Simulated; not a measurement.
# B10Si4, PBE: a self-consistent calculation at fixed positions

Program: an electronic-structure code (development build), plane waves with its own PAW datasets. The cell is a known structure type with other elements put in, at an estimated volume. It was generated, and needn't be a real material.

## Input

Lengths are in Å, energies in eV and positions fractional. Keys for the starting density, mixing and convergence are left out.

```yaml
crystal:
  lattice:
    - [0.0, 4.503621, 0.0]
    - [5.810626, -2.251811, 0.0]
    - [0.608702, 0.0, -4.936132]
  atoms:
    - { symbol: B, position: [0.5727, 0.0, 0.75] }
    - { symbol: B, position: [0.4273, 0.0, 0.25] }
    - { symbol: B, position: [0.7853, 0.4254, 0.6862] }
    - { symbol: B, position: [0.3599, 0.5746, 0.8138] }
    - { symbol: B, position: [0.2147, 0.5746, 0.3138] }
    - { symbol: B, position: [0.6401, 0.4254, 0.1862] }
    - { symbol: Si, position: [0.417, 0.212, 0.923] }
    - { symbol: Si, position: [0.205, 0.788, 0.577] }
    - { symbol: Si, position: [0.583, 0.788, 0.077] }
    - { symbol: Si, position: [0.795, 0.212, 0.423] }
    - { symbol: B, position: [0.191, 0.1916, 0.5787] }
    - { symbol: B, position: [0.9994, 0.8084, 0.9213] }
    - { symbol: B, position: [0.809, 0.8084, 0.4213] }
    - { symbol: B, position: [0.0006, 0.1916, 0.0787] }
kpoints:
  mp_grid: { grid: [4, 3, 4], shift: [0.0, 0.5, 0.0] }
magnetization:
  spin_polarized: false
scf:
  occupations: { method: fermi_dirac }
  lower_state_search: "off"
hamiltonian:
  pseudopotentials: { kind: paw }
  xc: pbe
basis:
  ecutwfc: 420
```

## Result

- Free energy: -4077.5174 eV per cell, -291.2512 eV per atom (its zero depends on the PAW datasets)
- Energy extrapolated to zero smearing: -4077.4205 eV per cell
- Valence electrons: 46
- k-points at the start of the run: 26
- Spin: not polarised

Electrons near each atom are the smooth valence density's integral over a sphere (radii in Å: B 1.15, Si 1.40). The spheres may overlap, only waves up to 11 Å⁻¹ are summed, and the values aren't ionic charges.

| Atom | Electrons |
|---|---|
| B 1 | 3.19 |
| B 2 | 3.19 |
| B 3 | 2.70 |
| B 4 | 2.70 |
| B 5 | 2.70 |
| B 6 | 2.70 |
| Si 7 | 4.75 |
| Si 8 | 4.75 |
| Si 9 | 4.75 |
| Si 10 | 4.75 |
| B 11 | 2.68 |
| B 12 | 2.68 |
| B 13 | 2.68 |
| B 14 | 2.68 |

Long-wave Fourier components of the smooth valence density, as its integral over the cell times exp(-iG·r), in electrons:

| h k l | d, Å | Re | Im |
|---|---|---|---|
| 0 1 0 | 5.767 | 2.43 | 0.00 |
| 1 0 0 | 4.195 | -2.38 | 0.00 |
| 1 -1 0 | 4.195 | -2.38 | 0.00 |
| 1 0 1 | 3.269 | -0.90 | 0.00 |
| 1 -1 -1 | 3.269 | 0.91 | 0.00 |
| 1 0 -1 | 3.129 | -3.07 | 0.00 |
| 1 -1 1 | 3.129 | 3.08 | 0.00 |
| 1 1 0 | 2.924 | 0.30 | 0.00 |
| 1 -2 0 | 2.924 | 0.29 | 0.00 |
| 0 2 0 | 2.884 | -1.89 | 0.00 |
| 1 1 1 | 2.625 | -0.38 | 0.00 |
| 1 -2 -1 | 2.625 | 0.40 | 0.00 |
| 0 0 2 | 2.468 | -1.33 | 0.00 |
| 1 1 -1 | 2.419 | 0.98 | 0.00 |

This state isn't known to be the ground state.
